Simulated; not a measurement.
# Na6Te4Br2, PBE: a self-consistent calculation at fixed positions

Program: an electronic-structure code (development build), plane waves with its own PAW datasets. The cell is a known structure type with other elements put in, then strained and with its atoms displaced. It was generated, and needn't be a real material.

## Input

Lengths are in Å, energies in eV and positions fractional. Keys for the starting density, mixing and convergence are left out.

```yaml
crystal:
  lattice:
    - [4.189825, -0.014165, 0.002565]
    - [-0.036197, 10.770191, -0.064035]
    - [0.005163, -0.058479, 8.341372]
  atoms:
    - { symbol: Na, position: [0.480509, 0.001909, 0.557514] }
    - { symbol: Na, position: [0.997893, 0.278066, 0.330547] }
    - { symbol: Na, position: [0.991221, 0.707929, 0.307876] }
    - { symbol: Na, position: [0.464392, 0.983448, 0.089601] }
    - { symbol: Na, position: [0.054819, 0.709366, 0.841789] }
    - { symbol: Na, position: [0.976098, 0.284284, 0.817633] }
    - { symbol: Te, position: [0.522013, 0.688688, 0.579194] }
    - { symbol: Te, position: [0.413954, 0.303612, 0.076227] }
    - { symbol: Te, position: [0.032534, 0.99753, 0.317704] }
    - { symbol: Te, position: [0.029921, 0.988057, 0.826529] }
    - { symbol: Br, position: [0.514537, 0.723036, 0.072442] }
    - { symbol: Br, position: [0.514564, 0.279943, 0.596868] }
kpoints:
  mp_grid: { grid: [4, 2, 2], shift: [0.5, 0.5, 0.5] }
magnetization:
  spin_polarized: false
scf:
  occupations: { method: fermi_dirac }
  lower_state_search: "off"
hamiltonian:
  pseudopotentials: { kind: paw }
  xc: pbe
basis:
  ecutwfc: 420
```

## Result

- Free energy: -42411.9052 eV per cell, -3534.3254 eV per atom (its zero depends on the PAW datasets)
- Energy extrapolated to zero smearing: -42411.6705 eV per cell
- Valence electrons: 132
- k-points at the start of the run: 8
- Spin: not polarised

Electrons near each atom are the smooth valence density's integral over a sphere (radii in Å: Na 1.40, Te 1.40, Br 1.40). The spheres may overlap, only waves up to 11 Å⁻¹ are summed, and the values aren't ionic charges.

| Atom | Electrons |
|---|---|
| Na 1 | 8.36 |
| Na 2 | 8.30 |
| Na 3 | 8.27 |
| Na 4 | 8.44 |
| Na 5 | 8.32 |
| Na 6 | 8.33 |
| Te 7 | 14.02 |
| Te 8 | 14.05 |
| Te 9 | 14.15 |
| Te 10 | 14.05 |
| Br 11 | 6.13 |
| Br 12 | 6.11 |

Long-wave Fourier components of the smooth valence density, as its integral over the cell times exp(-iG·r), in electrons:

| h k l | d, Å | Re | Im |
|---|---|---|---|
| 0 1 0 | 10.769 | 26.9 | 1.68 |
| 0 0 1 | 8.341 | 1.57 | -1.32 |
| 0 1 -1 | 6.636 | 5.81 | -7.46 |
| 0 1 1 | 6.553 | -5.71 | -12.5 |
| 0 2 0 | 5.385 | -16.5 | 1.28 |
| 0 2 -1 | 4.551 | -6.69 | 14.7 |
| 0 2 1 | 4.497 | 2.35 | 11.5 |
| 1 0 0 | 4.190 | 6.63 | -11.8 |
| 0 0 2 | 4.170 | -5.62 | 3.11 |
| 1 -1 0 | 3.914 | 14.4 | -4.03 |
| 0 1 -2 | 3.906 | -6.41 | -8.75 |
| 1 1 0 | 3.896 | 7.26 | -6.94 |
| 0 1 2 | 3.872 | -7.29 | 10.1 |
| 1 0 1 | 3.746 | 0.11 | -9.34 |

This state isn't known to be the ground state.
